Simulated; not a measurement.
# Hg2S2Sb2, r2SCAN: a self-consistent calculation at fixed positions

Program: an electronic-structure code (development build), plane waves with its own PAW datasets. The cell is a known structure type with other elements put in, then strained and with its atoms displaced. It was generated, and needn't be a real material.

## Input

Lengths are in Å, energies in eV and positions fractional. Keys for the starting density, mixing and convergence are left out.

```yaml
crystal:
  lattice:
    - [4.514355, -0.032436, 0.018475]
    - [-2.285268, 4.083842, -0.080645]
    - [0.036938, -0.164859, 9.271787]
  atoms:
    - { symbol: Hg, position: [0.416041, 0.769856, 0.267498] }
    - { symbol: Hg, position: [0.641999, 0.342918, 0.743951] }
    - { symbol: S, position: [0.994741, 0.034196, 0.001458] }
    - { symbol: S, position: [0.015606, 0.979086, 0.504495] }
    - { symbol: Sb, position: [0.276223, 0.604347, 0.772477] }
    - { symbol: Sb, position: [0.661272, 0.323203, 0.252469] }
kpoints:
  mp_grid: { grid: [5, 5, 2], shift: [0.0, 0.5, 0.0] }
magnetization:
  spin_polarized: false
scf:
  occupations: { method: fermi_dirac, width: 0.0534 }
  lower_state_search: "off"
hamiltonian:
  pseudopotentials: { kind: paw }
  xc: r2scan
basis:
  ecutwfc: 500
```

## Result

- Free energy: -42460.5238 eV per cell, -7076.7540 eV per atom (its zero depends on the PAW datasets)
- Energy extrapolated to zero smearing: -42460.4988 eV per cell
- Valence electrons: 82
- k-points at the start of the run: 26
- Spin: not polarised

Electrons near each atom are the smooth valence density's integral over a sphere (radii in Å: Hg 1.40, S 1.32, Sb 1.40). The spheres may overlap, only waves up to 11 Å⁻¹ are summed, and the values aren't ionic charges.

| Atom | Electrons |
|---|---|
| Hg 1 | 18.83 |
| Hg 2 | 18.75 |
| S 3 | 4.96 |
| S 4 | 4.97 |
| Sb 5 | 13.05 |
| Sb 6 | 13.16 |

Long-wave Fourier components of the smooth valence density, as its integral over the cell times exp(-iG·r), in electrons:

| h k l | d, Å | Re | Im |
|---|---|---|---|
| 0 0 1 | 9.267 | -1.04 | 0.07 |
| 0 0 2 | 4.634 | -45.8 | 5.54 |
| 0 1 0 | 4.065 | -12.2 | -1.00 |
| 1 -1 0 | 3.970 | -17.0 | -1.98 |
| 1 0 0 | 3.924 | -22.1 | 2.42 |
| 0 1 -1 | 3.772 | -12.1 | 12.0 |
| 1 -1 1 | 3.681 | 8.10 | 7.32 |
| 0 1 1 | 3.676 | 9.90 | -14.4 |
| 1 0 -1 | 3.627 | 1.42 | -7.80 |
| 1 -1 -1 | 3.618 | -7.03 | -2.70 |
| 1 0 1 | 3.600 | 1.62 | 6.33 |
| 0 1 -2 | 3.111 | 26.7 | 2.22 |
| 0 0 3 | 3.089 | 2.25 | 0.38 |
| 1 -1 2 | 3.051 | 20.2 | -0.59 |

This state isn't known to be the ground state.
